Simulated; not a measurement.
# Rb4Se6, a composed functional: a self-consistent calculation at fixed positions

Program: an electronic-structure code (development build), plane waves with its own PAW datasets. The cell is a known structure type with other elements put in, then strained and with its atoms displaced. It was generated, and needn't be a real material.

## Input

Lengths are in Å, energies in eV and positions fractional. Keys for the starting density, mixing and convergence are left out.

```yaml
crystal:
  lattice:
    - [3.956824, 5.634184, -0.006016]
    - [3.979703, -5.650261, -0.018902]
    - [0.025749, -0.009357, -8.185401]
  atoms:
    - { symbol: Rb, position: [0.606242, 0.423781, 0.314901] }
    - { symbol: Rb, position: [0.440825, 0.56741, 0.820927] }
    - { symbol: Rb, position: [0.102667, 0.911256, 0.058732] }
    - { symbol: Rb, position: [0.927557, 0.088183, 0.549578] }
    - { symbol: Se, position: [0.779572, 0.200048, 0.012789] }
    - { symbol: Se, position: [0.226492, 0.802851, 0.510293] }
    - { symbol: Se, position: [0.0796, 0.414424, 0.164045] }
    - { symbol: Se, position: [0.947594, 0.616874, 0.66536] }
    - { symbol: Se, position: [0.607052, 0.943147, 0.183757] }
    - { symbol: Se, position: [0.384464, 0.056814, 0.672871] }
kpoints:
  mp_grid: { grid: [3, 3, 3], shift: [0.0, 0.0, 0.5] }
magnetization:
  spin_polarized: false
scf:
  occupations: { method: fermi_dirac }
  lower_state_search: "off"
hamiltonian:
  pseudopotentials: { kind: paw }
  xc:
    exchange: { pbe: { weight: 1.0, kappa: 0.889, mu: 0.1862 } }
    correlation: { pbe: { weight: 1.0, beta: 0.052 } }
basis:
  ecutwfc: 420
```

## Result

- Free energy: -45763.8405 eV per cell, -4576.3841 eV per atom (its zero depends on the PAW datasets)
- Energy extrapolated to zero smearing: -45763.8379 eV per cell
- Valence electrons: 132
- k-points at the start of the run: 14
- Spin: not polarised

Electrons near each atom are the smooth valence density's integral over a sphere (radii in Å: Rb 1.40, Se 1.40). The spheres may overlap, only waves up to 11 Å⁻¹ are summed, and the values aren't ionic charges.

| Atom | Electrons |
|---|---|
| Rb 1 | 7.46 |
| Rb 2 | 7.44 |
| Rb 3 | 7.44 |
| Rb 4 | 7.45 |
| Se 5 | 15.05 |
| Se 6 | 15.23 |
| Se 7 | 14.94 |
| Se 8 | 15.05 |
| Se 9 | 15.08 |
| Se 10 | 15.16 |

Long-wave Fourier components of the smooth valence density, as the integral over the cell of the density times exp(-iG·r), in electrons:

| h k l | d, Å | Re | Im |
|---|---|---|---|
| 0 0 1 | 8.185 | -0.73 | -1.17 |
| 0 1 0 | 6.504 | 12.6 | 1.87 |
| 1 0 0 | 6.479 | 9.15 | -2.30 |
| 1 -1 0 | 5.642 | -39.4 | -2.27 |
| 0 1 1 | 5.108 | -12.5 | -20.6 |
| 1 0 1 | 5.090 | 11.2 | 20.6 |
| 0 1 -1 | 5.076 | 7.82 | -21.7 |
| 1 0 -1 | 5.071 | -12.7 | 19.2 |
| 1 -1 -1 | 4.650 | -29.4 | 25.6 |
| 1 -1 1 | 4.641 | 29.1 | 31.4 |
| 0 0 2 | 4.093 | -1.67 | -45.0 |
| 1 1 0 | 3.968 | -1.60 | 0.85 |
| 1 1 1 | 3.579 | 2.66 | 5.83 |
| 1 1 -1 | 3.562 | -2.10 | 4.11 |

This state isn't known to be the ground state.
